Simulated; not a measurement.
# AlVSbAgCl6, r2SCAN: a self-consistent calculation at fixed positions

Program: an electronic-structure code (development build), plane waves with its own PAW datasets. The cell is a crystal's, with a point defect. It was generated, and needn't be a real material.

## Input

Lengths are in Å, energies in eV and positions fractional. Keys for the starting density, mixing and convergence are left out.

```yaml
crystal:
  lattice:
    - [-0.05028, 4.969083, 4.758176]
    - [4.953562, -0.105092, 4.812988]
    - [4.851667, 4.922, -0.003198]
  atoms:
    - { symbol: Al, position: [0.254608, 0.236415, 0.247746] }
    - { symbol: V, position: [0.754327, 0.76235, 0.726649] }
    - { symbol: Sb, position: [0.003521, 0.007745, 0.99364] }
    - { symbol: Ag, position: [0.504678, 0.513724, 0.496784] }
    - { symbol: Cl, position: [0.76528, 0.235303, 0.23626] }
    - { symbol: Cl, position: [0.249189, 0.736397, 0.265276] }
    - { symbol: Cl, position: [0.251158, 0.74865, 0.762773] }
    - { symbol: Cl, position: [0.745836, 0.259527, 0.746244] }
    - { symbol: Cl, position: [0.237889, 0.246787, 0.755718] }
    - { symbol: Cl, position: [0.782631, 0.743553, 0.242725] }
kpoints:
  mp_grid: { grid: [3, 3, 3], shift: [0.0, 0.5, 0.5] }
magnetization:
  spin_polarized: false
scf:
  occupations: { method: fermi_dirac, width: 0.0173 }
  lower_state_search: "off"
hamiltonian:
  pseudopotentials: { kind: paw }
  xc: r2scan
basis:
  ecutwfc: 500
```

## Result

- Free energy: -24060.4113 eV per cell, -2406.0411 eV per atom (its zero depends on the PAW datasets)
- Energy extrapolated to zero smearing: -24060.4083 eV per cell
- Valence electrons: 92
- k-points at the start of the run: 14
- Spin: not polarised

Electrons near each atom are the smooth valence density's integral over a sphere (radii in Å: Al 1.40, V 1.40, Sb 1.40, Ag 1.40, Cl 1.28). The spheres may overlap, only waves up to 11 Å⁻¹ are summed, and the values aren't ionic charges.

| Atom | Electrons |
|---|---|
| Al 1 | 1.43 |
| V 2 | 11.48 |
| Sb 3 | 13.43 |
| Ag 4 | 18.23 |
| Cl 5 | 6.35 |
| Cl 6 | 6.29 |
| Cl 7 | 6.34 |
| Cl 8 | 6.30 |
| Cl 9 | 6.40 |
| Cl 10 | 6.40 |

Long-wave Fourier components of the smooth valence density, as its integral over the cell times exp(-iG·r), in electrons:

| h k l | d, Å | Re | Im |
|---|---|---|---|
| 0 1 0 | 5.759 | -3.71 | 10.3 |
| 1 0 0 | 5.673 | -2.02 | 9.44 |
| 0 0 1 | 5.605 | -5.16 | 9.43 |
| 1 1 1 | 5.601 | -1.88 | -8.15 |
| 1 0 1 | 4.996 | 26.9 | -2.16 |
| 0 1 1 | 4.926 | 26.8 | -2.49 |
| 1 1 0 | 4.787 | 26.4 | -0.97 |
| 1 -1 0 | 3.562 | 25.2 | 1.48 |
| 0 1 -1 | 3.477 | 24.7 | -4.57 |
| 1 1 2 | 3.455 | 24.9 | 0.95 |
| 1 2 1 | 3.451 | 24.7 | -3.89 |
| 2 1 1 | 3.437 | 25.0 | -1.80 |
| 1 0 -1 | 3.415 | 24.8 | -1.45 |
| 1 -1 1 | 3.035 | -5.31 | 7.48 |

This state isn't known to be the ground state.
